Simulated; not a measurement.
# HgNd, r2SCAN: a self-consistent calculation at fixed positions

Program: an electronic-structure code (development build), plane waves with its own PAW datasets. The cell matches entry 1523853 of the Crystallography Open Database, at 0.987 times its volume per atom.

## Input

Lengths are in Å, energies in eV and positions fractional. Keys for the starting density, mixing and convergence are left out.

```yaml
crystal:
  lattice:
    - [3.76286094, 0.0, 0.0]
    - [0.0, 3.76286094, 0.0]
    - [0.0, 0.0, 3.76286094]
  atoms:
    - { symbol: Hg, position: [0.0, 0.0, 0.0] }
    - { symbol: Nd, position: [0.5, 0.5, 0.5] }
kpoints:
  mp_grid: { grid: [5, 5, 5], shift: [0.0, 0.0, 0.0] }
magnetization:
  spin_polarized: false
scf:
  occupations: { method: fermi_dirac }
hamiltonian:
  pseudopotentials: { kind: paw }
  xc: r2scan
basis:
  ecutwfc: 500
```

## Result

- Free energy: -21171.2833 eV per cell, -10585.6416 eV per atom (its zero depends on the PAW datasets)
- Energy extrapolated to zero smearing: -21171.0829 eV per cell
- Valence electrons: 34
- k-points at the start of the run: 63 (the crystal's symmetry wasn't imposed)
- Spin: not polarised

Electrons near each atom are the smooth valence density's integral over a sphere (radii in Å: Hg 1.40, Nd 1.40). The spheres may overlap, only waves up to 11 Å⁻¹ are summed, and the values aren't ionic charges.

| Atom | Electrons |
|---|---|
| Hg 1 | 18.73 |
| Nd 2 | 11.52 |

Long-wave Fourier components of the smooth valence density, as its integral over the cell times exp(-iG·r), in electrons:

| h k l | d, Å | Re | Im |
|---|---|---|---|
| 0 0 1 | 3.763 | 6.42 | 0.00 |
| 0 1 0 | 3.763 | 6.42 | 0.00 |
| 1 0 0 | 3.763 | 6.42 | 0.00 |
| 0 1 1 | 2.661 | 16.7 | 0.00 |
| 0 1 -1 | 2.661 | 16.7 | 0.00 |
| 1 0 1 | 2.661 | 16.7 | 0.00 |
| 1 0 -1 | 2.661 | 16.7 | 0.00 |
| 1 1 0 | 2.661 | 16.7 | 0.00 |
| 1 -1 0 | 2.661 | 16.7 | 0.00 |
| 1 1 1 | 2.172 | 4.69 | 0.00 |
| 1 1 -1 | 2.172 | 4.67 | 0.00 |
| 1 -1 1 | 2.172 | 4.67 | 0.00 |
| 1 -1 -1 | 2.172 | 4.69 | 0.00 |
| 0 0 2 | 1.881 | 9.62 | 0.00 |

This state isn't known to be the ground state.
